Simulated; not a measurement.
# BRu2Y, BLYP: a self-consistent calculation at fixed positions

Program: an electronic-structure code (development build), plane waves with its own PAW datasets. The system is an isolated atom, molecule or cluster in a periodic box.

## Input

Lengths are in Å, energies in eV and positions fractional. Keys for the starting density, mixing and convergence are left out.

```yaml
crystal:
  lattice:
    - [13.168826, 0.0, 0.0]
    - [0.0, 14.066195, 0.0]
    - [0.0, 0.0, 13.616694]
  atoms:
    - { symbol: B, position: [0.567179637, 0.572140598, 0.536173128] }
    - { symbol: Ru, position: [0.432820363, 0.498729775, 0.581415585], spin: 2 }
    - { symbol: "Y", position: [0.533636865, 0.405208087, 0.424149925] }
    - { symbol: Ru, position: [0.476087658, 0.594791913, 0.418584415], spin: 2 }
kpoints:
  mp_grid: { grid: [1, 1, 1], shift: [0.0, 0.0, 0.0] }
magnetization:
  spin_polarized: true
scf:
  occupations: { method: fermi_dirac }
hamiltonian:
  pseudopotentials: { kind: paw }
  xc: blyp
total_charge: -1
basis:
  ecutwfc: 420
```

## Result

- Free energy: -15796.4314 eV per cell, -3949.1079 eV per atom (its zero depends on the PAW datasets)
- Energy extrapolated to zero smearing: -15796.2984 eV per cell
- Valence electrons: 47
- k-points at the start of the run: 1
- Spin: collinear
- Total spin moment of the cell: about 3.4 μB

Electrons near each atom are the smooth valence density's integral over a sphere (radii in Å: B 1.15, Ru 1.40, Y 1.40). The spheres may overlap, only waves up to 11 Å⁻¹ are summed, and the values aren't ionic charges. The spin moments are the program's own, from other spheres that don't overlap.

| Atom | Electrons | Spin moment, μB |
|---|---|---|
| B 1 | 2.61 | -0.01 |
| Ru 2 | 14.88 | 1.13 |
| Y 3 | 8.83 | -0.10 |
| Ru 4 | 14.99 | 0.84 |

Long-wave Fourier components of the smooth valence density, as its integral over the cell times exp(-iG·r), in electrons:

| h k l | d, Å | Re | Im |
|---|---|---|---|
| 0 1 0 | 14.066 | -40.4 | 4.16 |
| 0 0 1 | 13.617 | -39.9 | -4.13 |
| 1 0 0 | 13.169 | -42.9 | -5.34 |
| 0 1 1 | 9.784 | 35.7 | -1.77 |
| 0 1 -1 | 9.784 | 33.0 | -5.60 |
| 1 1 0 | 9.613 | 38.7 | 1.28 |
| 1 -1 0 | 9.613 | 35.1 | 9.41 |
| 1 0 1 | 9.466 | 39.1 | 8.85 |
| 1 0 -1 | 9.466 | 33.9 | 0.02 |
| 1 1 1 | 7.853 | -36.9 | -4.48 |
| 1 1 -1 | 7.853 | -29.0 | 2.71 |
| 1 -1 1 | 7.853 | -31.1 | -9.09 |
| 1 -1 -1 | 7.853 | -28.8 | -6.94 |
| 0 2 0 | 7.033 | 25.0 | -6.95 |

This state isn't known to be the ground state.
